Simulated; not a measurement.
# Al4Zn2Se8, BLYP: a self-consistent calculation at fixed positions

Program: an electronic-structure code (development build), plane waves with its own PAW datasets. The cell is a known structure type with other elements put in, then strained and with its atoms displaced. It was generated, and needn't be a real material.

## Input

Lengths are in Å, energies in eV and positions fractional. Keys for the starting density, mixing and convergence are left out.

```yaml
crystal:
  lattice:
    - [-0.043928, 5.166369, 5.136017]
    - [5.088633, 0.004973, 5.087116]
    - [5.133988, 5.162823, -0.040382]
  atoms:
    - { symbol: Al, position: [0.043003, 0.990471, 0.953561] }
    - { symbol: Al, position: [0.443983, 0.04912, 0.981314] }
    - { symbol: Al, position: [0.022216, 0.003135, 0.44077] }
    - { symbol: Al, position: [0.012814, 0.487092, 0.998612] }
    - { symbol: Zn, position: [0.370023, 0.32717, 0.36025] }
    - { symbol: Zn, position: [0.645289, 0.653748, 0.622637] }
    - { symbol: Se, position: [0.247972, 0.171886, 0.216669] }
    - { symbol: Se, position: [0.232877, 0.768394, 0.712863] }
    - { symbol: Se, position: [0.22113, 0.270415, 0.772052] }
    - { symbol: Se, position: [0.788606, 0.165004, 0.759838] }
    - { symbol: Se, position: [0.787562, 0.218088, 0.24] }
    - { symbol: Se, position: [0.745195, 0.769817, 0.721647] }
    - { symbol: Se, position: [0.308505, 0.706419, 0.256496] }
    - { symbol: Se, position: [0.78156, 0.700186, 0.230074] }
kpoints:
  mp_grid: { grid: [3, 3, 3], shift: [0.0, 0.5, 0.5] }
magnetization:
  spin_polarized: false
scf:
  occupations: { method: gaussian, width: 0.0297 }
  lower_state_search: "off"
hamiltonian:
  pseudopotentials: { kind: paw }
  xc: blyp
basis:
  ecutwfc: 420
```

## Result

- Free energy: -52661.2989 eV per cell, -3761.5213 eV per atom (its zero depends on the PAW datasets)
- Energy extrapolated to zero smearing: -52661.2989 eV per cell
- Valence electrons: 164
- k-points at the start of the run: 14
- Spin: not polarised

Electrons near each atom are the smooth valence density's integral over a sphere (radii in Å: Al 1.40, Zn 1.40, Se 1.40). The spheres may overlap, only waves up to 11 Å⁻¹ are summed, and the values aren't ionic charges.

| Atom | Electrons |
|---|---|
| Al 1 | 2.26 |
| Al 2 | 3.16 |
| Al 3 | 2.92 |
| Al 4 | 2.50 |
| Zn 5 | 11.33 |
| Zn 6 | 12.15 |
| Se 7 | 15.86 |
| Se 8 | 15.29 |
| Se 9 | 15.48 |
| Se 10 | 15.28 |
| Se 11 | 15.32 |
| Se 12 | 15.72 |
| Se 13 | 15.24 |
| Se 14 | 15.23 |

Long-wave Fourier components of the smooth valence density, as its integral over the cell times exp(-iG·r), in electrons:

| h k l | d, Å | Re | Im |
|---|---|---|---|
| 1 0 0 | 5.975 | -1.61 | -0.44 |
| 0 0 1 | 5.970 | -8.55 | -1.01 |
| 1 1 1 | 5.907 | -5.11 | -3.69 |
| 0 1 0 | 5.899 | 2.82 | 1.61 |
| 1 0 1 | 5.162 | -0.89 | 4.23 |
| 0 1 1 | 5.133 | -5.41 | -4.26 |
| 1 1 0 | 5.131 | -5.21 | -6.40 |
| 1 0 -1 | 3.661 | 19.0 | -7.29 |
| 2 1 1 | 3.642 | -19.3 | 15.4 |
| 1 1 2 | 3.640 | -21.7 | 6.80 |
| 1 -1 0 | 3.639 | 21.9 | 9.51 |
| 0 1 -1 | 3.636 | 19.0 | -16.1 |
| 1 2 1 | 3.598 | -23.8 | 11.4 |
| 2 0 1 | 3.116 | 32.0 | -1.97 |

This state isn't known to be the ground state.
